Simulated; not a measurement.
# Ga12N11, PBE: a self-consistent calculation at fixed positions

Program: an electronic-structure code (development build), plane waves with its own PAW datasets. The cell is a crystal's, with a point defect. It was generated, and needn't be a real material.

## Input

Lengths are in Å, energies in eV and positions fractional. Keys for the starting density, mixing and convergence are left out.

```yaml
crystal:
  lattice:
    - [0.0, 4.48764124, 4.48764124]
    - [4.48764124, 0.0, 4.48764124]
    - [6.73146187, 6.73146187, 0.0]
  atoms:
    - { symbol: Ga, position: [0.0, 0.0, 0.0] }
    - { symbol: Ga, position: [0.0, 0.0, 0.333333333] }
    - { symbol: Ga, position: [0.0, 0.0, 0.666666667] }
    - { symbol: Ga, position: [0.0, 0.5, 0.0] }
    - { symbol: Ga, position: [0.0, 0.5, 0.333333333] }
    - { symbol: Ga, position: [0.0, 0.5, 0.666666667], spin: 0.25 }
    - { symbol: Ga, position: [0.5, 0.0, 0.0] }
    - { symbol: Ga, position: [0.5, 0.0, 0.333333333] }
    - { symbol: Ga, position: [0.5, 0.0, 0.666666667], spin: 0.25 }
    - { symbol: Ga, position: [0.5, 0.5, 0.0], spin: 0.25 }
    - { symbol: Ga, position: [0.5, 0.5, 0.333333333] }
    - { symbol: Ga, position: [0.5, 0.5, 0.666666667], spin: 0.25 }
    - { symbol: "N", position: [0.125, 0.125, 0.083333333] }
    - { symbol: "N", position: [0.125, 0.125, 0.416666667] }
    - { symbol: "N", position: [0.125, 0.125, 0.75] }
    - { symbol: "N", position: [0.125, 0.625, 0.083333333] }
    - { symbol: "N", position: [0.125, 0.625, 0.416666667] }
    - { symbol: "N", position: [0.125, 0.625, 0.75] }
    - { symbol: "N", position: [0.625, 0.125, 0.083333333] }
    - { symbol: "N", position: [0.625, 0.125, 0.416666667] }
    - { symbol: "N", position: [0.625, 0.125, 0.75] }
    - { symbol: "N", position: [0.625, 0.625, 0.083333333] }
    - { symbol: "N", position: [0.625, 0.625, 0.416666667] }
kpoints:
  mp_grid: { grid: [4, 4, 3], shift: [0.5, 0.5, 0.0] }
magnetization:
  spin_polarized: true
scf:
  occupations: { method: fermi_dirac, width: 0.02 }
hamiltonian:
  pseudopotentials: { kind: paw }
  xc: pbe
basis:
  ecutwfc: 420
```

## Result

- Free energy: -49627.4364 eV per cell, -2157.7146 eV per atom (its zero depends on the PAW datasets)
- Energy extrapolated to zero smearing: -49627.4347 eV per cell
- Valence electrons: 211
- k-points at the start of the run: 16
- Spin: collinear, with every site's spin moment under 0.01 μB

Electrons near each atom are the smooth valence density's integral over a sphere (radii in Å: Ga 1.40, N 1.02). The spheres may overlap, only waves up to 11 Å⁻¹ are summed, and the values aren't ionic charges.

| Atom | Electrons |
|---|---|
| Ga 1 | 13.05 |
| Ga 2 | 13.05 |
| Ga 3 | 13.04 |
| Ga 4 | 13.05 |
| Ga 5 | 13.05 |
| Ga 6 | 12.74 |
| Ga 7 | 13.05 |
| Ga 8 | 13.05 |
| Ga 9 | 12.74 |
| Ga 10 | 12.70 |
| Ga 11 | 13.05 |
| Ga 12 | 12.74 |
| N 13 | 5.02 |
| N 14 | 5.02 |
| N 15 | 5.00 |
| N 16 | 5.01 |
| N 17 | 5.01 |
| N 18 | 5.00 |
| N 19 | 5.01 |
| N 20 | 5.01 |
| N 21 | 5.00 |
| N 22 | 5.01 |
| N 23 | 5.01 |

Long-wave Fourier components of the smooth valence density, as its integral over the cell times exp(-iG·r), in electrons:

| h k l | d, Å | Re | Im |
|---|---|---|---|
| 0 0 1 | 7.773 | 0.00 | -4.67 |
| 1 1 1 | 5.496 | -4.45 | 0.00 |
| 0 1 1 | 5.182 | 3.08 | 3.07 |
| 1 0 1 | 5.182 | 3.08 | 3.07 |
| 0 1 0 | 5.182 | 3.12 | -3.10 |
| 1 0 0 | 5.182 | 3.12 | -3.10 |
| 1 1 2 | 4.488 | -0.02 | -4.21 |
| 1 1 0 | 4.488 | -0.01 | 4.15 |
| 0 0 2 | 3.886 | 3.94 | 0.03 |
| 0 1 2 | 3.770 | -2.72 | 2.72 |
| 1 0 2 | 3.770 | -2.72 | 2.72 |
| 0 1 -1 | 3.770 | -2.75 | -2.76 |
| 1 0 -1 | 3.770 | -2.75 | -2.76 |
| 1 1 3 | 3.173 | 3.53 | 0.00 |

This state isn't known to be the ground state.
